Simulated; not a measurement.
# Mn4Ge4Rh4, r2SCAN: a self-consistent calculation at fixed positions

Program: an electronic-structure code (development build), plane waves with its own PAW datasets. The cell is a slab in vacuum. It was generated, and needn't be a real material.

## Input

Lengths are in Å, energies in eV and positions fractional. Keys for the starting density, mixing and convergence are left out.

```yaml
crystal:
  lattice:
    - [7.436038, 0.0, 0.0]
    - [-0.01127, -3.859071, 0.0]
    - [0.0, 0.0, 22.76920941]
  atoms:
    - { symbol: Mn, position: [0.397694, 0.769187, 0.40934284] }
    - { symbol: Mn, position: [0.133651, 0.817291, 0.56084734] }
    - { symbol: Mn, position: [0.222498, 0.168695, 0.48243175] }
    - { symbol: Mn, position: [0.991177, 0.223059, 0.62668884] }
    - { symbol: Ge, position: [0.567208, 0.303901, 0.45070118] }
    - { symbol: Ge, position: [0.282064, 0.290583, 0.59078609] }
    - { symbol: Ge, position: [0.088709, 0.687739, 0.43830555] }
    - { symbol: Ge, position: [0.791773, 0.73894, 0.59438576] }
    - { symbol: Rh, position: [0.148871, 0.258777, 0.37331116] }
    - { symbol: Rh, position: [0.852646, 0.222706, 0.50349733] }
    - { symbol: Rh, position: [0.798959, 0.739775, 0.38706231] }
    - { symbol: Rh, position: [0.510222, 0.780033, 0.53824851] }
kpoints:
  mp_grid: { grid: [3, 5, 1], shift: [0.0, 0.5, 0.0] }
magnetization:
  spin_polarized: false
scf:
  occupations: { method: cold, width: 0.1392 }
  lower_state_search: "off"
hamiltonian:
  pseudopotentials: { kind: paw }
  xc: r2scan
efield:
  axis: 3
  dipole_correction: true
basis:
  ecutwfc: 500
```

## Result

- Free energy: -58475.9064 eV per cell, -4872.9922 eV per atom (its zero depends on the PAW datasets)
- Energy extrapolated to zero smearing: -58475.9103 eV per cell
- Valence electrons: 184
- k-points at the start of the run: 8
- Spin: not polarised

Electrons near each atom are the smooth valence density's integral over a sphere (radii in Å: Mn 1.40, Ge 1.40, Rh 1.40). The spheres may overlap, only waves up to 11 Å⁻¹ are summed, and the values aren't ionic charges.

| Atom | Electrons |
|---|---|
| Mn 1 | 14.39 |
| Mn 2 | 14.76 |
| Mn 3 | 14.78 |
| Mn 4 | 14.39 |
| Ge 5 | 13.02 |
| Ge 6 | 13.22 |
| Ge 7 | 13.50 |
| Ge 8 | 12.93 |
| Rh 9 | 16.17 |
| Rh 10 | 15.99 |
| Rh 11 | 15.92 |
| Rh 12 | 16.03 |

Long-wave Fourier components of the smooth valence density, as the integral over the cell of the density times exp(-iG·r), in electrons:

| h k l | d, Å | Re | Im |
|---|---|---|---|
| 0 0 1 | 22.769 | -159 | -6.35 |
| 0 0 2 | 11.385 | 95.1 | 8.55 |
| 0 0 3 | 7.590 | -23.1 | -5.45 |
| 1 0 0 | 7.436 | 22.2 | -17.7 |
| 1 0 1 | 7.069 | -18.7 | 21.2 |
| 1 0 -1 | 7.069 | -11.6 | 9.63 |
| 1 0 2 | 6.226 | 3.45 | -18.6 |
| 1 0 -2 | 6.226 | -5.90 | -0.62 |
| 0 0 4 | 5.692 | -27.8 | -0.47 |
| 1 0 3 | 5.312 | 13.1 | 10.8 |
| 1 0 -3 | 5.312 | 18.7 | -5.59 |
| 0 0 5 | 4.554 | 44.1 | 5.02 |
| 1 0 4 | 4.520 | -19.6 | -0.38 |
| 1 0 -4 | 4.520 | -19.2 | 7.25 |

This state isn't known to be the ground state. Spin polarisation was switched off, and a magnetic state may lie much lower.
